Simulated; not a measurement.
# In2Bi2, r2SCAN: a self-consistent calculation at fixed positions

Program: an electronic-structure code (development build), plane waves with its own PAW datasets. The cell is a known structure type with other elements put in, then strained and with its atoms displaced. It was generated, and needn't be a real material.

## Input

Lengths are in Å, energies in eV and positions fractional. Keys for the starting density, mixing and convergence are left out.

```yaml
crystal:
  lattice:
    - [4.505701, -0.044509, 0.028089]
    - [-2.291396, 4.007366, -0.017129]
    - [0.039978, -0.00507, 6.641338]
  atoms:
    - { symbol: In, position: [0.980726, 0.887812, 0.006329] }
    - { symbol: In, position: [0.027751, 0.937428, 0.455321] }
    - { symbol: Bi, position: [0.344744, 0.648301, 0.243908] }
    - { symbol: Bi, position: [0.690711, 0.395542, 0.707007] }
kpoints:
  mp_grid: { grid: [5, 5, 3], shift: [0.5, 0.0, 0.5] }
magnetization:
  spin_polarized: false
scf:
  occupations: { method: cold, width: 0.1316 }
  lower_state_search: "off"
hamiltonian:
  pseudopotentials: { kind: paw }
  xc: r2scan
basis:
  ecutwfc: 500
```

## Result

- Free energy: -36044.4941 eV per cell, -9011.1235 eV per atom (its zero depends on the PAW datasets)
- Energy extrapolated to zero smearing: -36044.4933 eV per cell
- Valence electrons: 56
- k-points at the start of the run: 38
- Spin: not polarised

Electrons near each atom are the smooth valence density's integral over a sphere (radii in Å: In 1.40, Bi 1.40). The spheres may overlap, only waves up to 11 Å⁻¹ are summed, and the values aren't ionic charges.

| Atom | Electrons |
|---|---|
| In 1 | 11.48 |
| In 2 | 11.55 |
| Bi 3 | 12.96 |
| Bi 4 | 12.91 |

Long-wave Fourier components of the smooth valence density, as its integral over the cell times exp(-iG·r), in electrons:

| h k l | d, Å | Re | Im |
|---|---|---|---|
| 0 0 1 | 6.641 | -2.51 | -4.00 |
| 0 1 0 | 3.985 | 1.50 | 11.5 |
| 1 -1 0 | 3.955 | 9.31 | -10.2 |
| 1 0 0 | 3.889 | 8.81 | 0.52 |
| 0 1 -1 | 3.419 | -13.0 | 8.01 |
| 1 -1 1 | 3.415 | 16.1 | 0.64 |
| 0 1 1 | 3.415 | 14.2 | 0.16 |
| 1 -1 -1 | 3.381 | -14.5 | 4.02 |
| 1 0 1 | 3.371 | -14.7 | -0.84 |
| 1 0 -1 | 3.342 | 16.6 | 0.63 |
| 0 0 2 | 3.321 | -1.09 | -1.45 |
| 1 -1 2 | 2.557 | 12.5 | -3.74 |
| 0 1 -2 | 2.553 | 20.7 | -1.19 |
| 0 1 2 | 2.549 | 15.4 | 10.1 |

This state isn't known to be the ground state.
